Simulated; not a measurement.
# Mn4V4, PBE: a self-consistent calculation at fixed positions

Program: an electronic-structure code (development build), plane waves with its own PAW datasets. The cell is a slab in vacuum. It was generated, and needn't be a real material.

## Input

Lengths are in Å, energies in eV and positions fractional. Keys for the starting density, mixing and convergence are left out.

```yaml
crystal:
  lattice:
    - [4.245109, 0.0, 0.0]
    - [-0.112386, -2.930655, 0.0]
    - [0.0, 0.0, 23.18518919]
  atoms:
    - { symbol: Mn, position: [0.741448, 0.958181, 0.36661336] }
    - { symbol: Mn, position: [0.230099, 0.981643, 0.46023659] }
    - { symbol: Mn, position: [0.699619, 0.908527, 0.54576844] }
    - { symbol: Mn, position: [0.258748, 0.858922, 0.62951993] }
    - { symbol: V, position: [0.244609, 0.562658, 0.36851641] }
    - { symbol: V, position: [0.757302, 0.510071, 0.46522046] }
    - { symbol: V, position: [0.251445, 0.474676, 0.54198977] }
    - { symbol: V, position: [0.749808, 0.387824, 0.63338665] }
kpoints:
  mp_grid: { grid: [4, 6, 1], shift: [0.5, 0.5, 0.0] }
magnetization:
  spin_polarized: false
scf:
  occupations: { method: fermi_dirac, width: 0.0113 }
  lower_state_search: "off"
hamiltonian:
  pseudopotentials: { kind: paw }
  xc: pbe
efield:
  axis: 3
  dipole_correction: true
basis:
  ecutwfc: 420
```

## Result

- Free energy: -27240.8141 eV per cell, -3405.1018 eV per atom (its zero depends on the PAW datasets)
- Energy extrapolated to zero smearing: -27240.8112 eV per cell
- Valence electrons: 112
- k-points at the start of the run: 12
- Spin: not polarised

Electrons near each atom are the smooth valence density's integral over a sphere (radii in Å: Mn 1.40, V 1.40). The spheres may overlap, only waves up to 11 Å⁻¹ are summed, and the values aren't ionic charges.

| Atom | Electrons |
|---|---|
| Mn 1 | 14.49 |
| Mn 2 | 14.98 |
| Mn 3 | 15.17 |
| Mn 4 | 14.67 |
| V 5 | 12.18 |
| V 6 | 12.58 |
| V 7 | 12.75 |
| V 8 | 12.19 |

Long-wave Fourier components of the smooth valence density, as its integral over the cell times exp(-iG·r), in electrons:

| h k l | d, Å | Re | Im |
|---|---|---|---|
| 0 0 1 | 23.185 | -91.3 | 0.97 |
| 0 0 2 | 11.593 | 42.5 | -1.99 |
| 0 0 3 | 7.728 | 3.82 | 2.80 |
| 0 0 4 | 5.796 | -23.1 | -2.90 |
| 0 0 5 | 4.637 | 12.0 | 1.92 |
| 1 0 0 | 4.242 | -2.97 | -0.56 |
| 1 0 1 | 4.173 | 4.16 | -1.03 |
| 1 0 -1 | 4.173 | 0.88 | 2.70 |
| 1 0 2 | 3.984 | -2.95 | 2.11 |
| 1 0 -2 | 3.984 | 0.11 | -4.67 |
| 0 0 6 | 3.864 | 12.2 | 0.00 |
| 1 0 3 | 3.719 | -0.62 | -3.24 |
| 1 0 -3 | 3.719 | 1.13 | 5.52 |
| 1 0 4 | 3.423 | 4.99 | 4.73 |

This state isn't known to be the ground state.
